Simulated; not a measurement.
# TeCs2, r2SCANh: a self-consistent calculation at fixed positions

Program: an electronic-structure code (development build), plane waves with its own PAW datasets. The cell is a known structure type with other elements put in, at an estimated volume. It was generated, and needn't be a real material.

## Input

Lengths are in Å, energies in eV and positions fractional. Keys for the starting density, mixing and convergence are left out.

```yaml
crystal:
  lattice:
    - [0.0, 4.239238, 4.239238]
    - [4.239238, 0.0, 4.239238]
    - [4.239238, 4.239238, 0.0]
  atoms:
    - { symbol: Te, position: [0.0, 0.0, 0.0] }
    - { symbol: Cs, position: [0.25, 0.25, 0.25] }
    - { symbol: Cs, position: [0.75, 0.75, 0.75] }
kpoints:
  mp_grid: { grid: [2, 2, 2], shift: [0, 0, 0] }
magnetization:
  spin_polarized: false
scf:
  occupations: { method: gaussian, width: 0.0128 }
hamiltonian:
  pseudopotentials: { kind: paw }
  xc: r2scanh
basis:
  ecutwfc: 500
```

## Result

The hybrid ran on the mesh above. Its free energy and density were then corrected to a 4×4×4 mesh, by adding the change that an r2SCAN run showed between the two meshes.

- Free energy: -18370.4732 eV per cell, -6123.4911 eV per atom (its zero depends on the PAW datasets)
- Valence electrons: 34
- k-points at the start of the run: 3
- Spin: not polarised

Electrons near each atom are the smooth valence density's integral over a sphere (radii in Å: Te 1.40, Cs 1.40). The spheres may overlap, only waves up to 11 Å⁻¹ are summed, and the values aren't ionic charges.

| Atom | Electrons |
|---|---|
| Te 1 | 14.21 |
| Cs 2 | 6.70 |
| Cs 3 | 6.70 |

Long-wave Fourier components of the smooth valence density, as the integral over the cell of the density times exp(-iG·r), in electrons:

| h k l | d, Å | Re | Im |
|---|---|---|---|
| 0 0 1 | 4.895 | 13.2 | 0.00 |
| 0 1 0 | 4.895 | 13.2 | 0.00 |
| 1 0 0 | 4.895 | 13.2 | 0.00 |
| 1 1 1 | 4.895 | 13.2 | 0.00 |
| 0 1 1 | 4.239 | 2.19 | 0.00 |
| 1 0 1 | 4.239 | 2.19 | 0.00 |
| 1 1 0 | 4.239 | 2.19 | 0.00 |
| 1 2 1 | 2.998 | 15.3 | 0.00 |
| 2 1 1 | 2.998 | 15.3 | 0.00 |
| 0 1 -1 | 2.998 | 15.3 | 0.00 |
| 1 0 -1 | 2.998 | 15.3 | 0.00 |
| 1 1 2 | 2.998 | 15.3 | 0.00 |
| 1 -1 0 | 2.998 | 15.3 | 0.00 |
| 0 1 2 | 2.556 | 7.93 | 0.00 |

This state isn't known to be the ground state.
